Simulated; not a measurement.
# Pd4In4Ca4, a composed functional: a self-consistent calculation at fixed positions

Program: an electronic-structure code (development build), plane waves with its own PAW datasets. The cell is a known structure type with other elements put in, at an estimated volume. It was generated, and needn't be a real material.

## Input

Lengths are in Å, energies in eV and positions fractional. Keys for the starting density, mixing and convergence are left out.

```yaml
crystal:
  lattice:
    - [7.359714, 0.0, 0.0]
    - [0.0, 4.419872, 0.0]
    - [0.0, 0.0, 8.447496]
  atoms:
    - { symbol: Pd, position: [0.2702, 0.25, 0.3759] }
    - { symbol: Pd, position: [0.2298, 0.75, 0.8759] }
    - { symbol: Pd, position: [0.7702, 0.25, 0.1241] }
    - { symbol: Pd, position: [0.7298, 0.75, 0.6241] }
    - { symbol: In, position: [0.1484, 0.25, 0.065] }
    - { symbol: In, position: [0.3516, 0.75, 0.565] }
    - { symbol: In, position: [0.6484, 0.25, 0.435] }
    - { symbol: In, position: [0.8516, 0.75, 0.935] }
    - { symbol: Ca, position: [0.0291, 0.25, 0.6787] }
    - { symbol: Ca, position: [0.4709, 0.75, 0.1787] }
    - { symbol: Ca, position: [0.5291, 0.25, 0.8213] }
    - { symbol: Ca, position: [0.9709, 0.75, 0.3213] }
kpoints:
  mp_grid: { grid: [3, 4, 2], shift: [0.5, 0.5, 0.5] }
magnetization:
  spin_polarized: false
scf:
  occupations: { method: fermi_dirac }
  lower_state_search: "off"
hamiltonian:
  pseudopotentials: { kind: paw }
  xc: { exchange: { pbe: 0.5, b88: 0.5 }, correlation: lda }
basis:
  ecutwfc: 420
```

## Result

- Free energy: -58158.0291 eV per cell, -4846.5024 eV per atom (its zero depends on the PAW datasets)
- Energy extrapolated to zero smearing: -58157.9307 eV per cell
- Valence electrons: 164
- k-points at the start of the run: 4
- Spin: not polarised

Electrons near each atom are the smooth valence density's integral over a sphere (radii in Å: Pd 1.40, In 1.40, Ca 1.40). The spheres may overlap, only waves up to 11 Å⁻¹ are summed, and the values aren't ionic charges.

| Atom | Electrons |
|---|---|
| Pd 1 | 17.36 |
| Pd 2 | 17.36 |
| Pd 3 | 17.36 |
| Pd 4 | 17.36 |
| In 5 | 11.59 |
| In 6 | 11.59 |
| In 7 | 11.59 |
| In 8 | 11.59 |
| Ca 9 | 8.46 |
| Ca 10 | 8.46 |
| Ca 11 | 8.46 |
| Ca 12 | 8.46 |

Long-wave Fourier components of the smooth valence density, as its integral over the cell times exp(-iG·r), in electrons:

| h k l | d, Å | Re | Im |
|---|---|---|---|
| 1 0 1 | 5.549 | 15.7 | 0.00 |
| 1 0 -1 | 5.549 | 15.7 | 0.00 |
| 0 0 2 | 4.224 | 9.21 | 0.00 |
| 0 1 1 | 3.916 | -29.4 | 0.00 |
| 0 1 -1 | 3.916 | 29.4 | 0.00 |
| 2 0 0 | 3.680 | -38.2 | 0.00 |
| 1 0 2 | 3.663 | 28.9 | 0.00 |
| 1 0 -2 | 3.663 | -28.9 | 0.00 |
| 1 1 1 | 3.457 | 13.4 | 0.00 |
| 1 1 -1 | 3.457 | 13.4 | 0.00 |
| 1 -1 1 | 3.457 | -13.4 | 0.00 |
| 1 -1 -1 | 3.457 | -13.4 | 0.00 |
| 2 0 1 | 3.374 | 4.19 | 0.00 |
| 2 0 -1 | 3.374 | -4.19 | 0.00 |

This state isn't known to be the ground state.
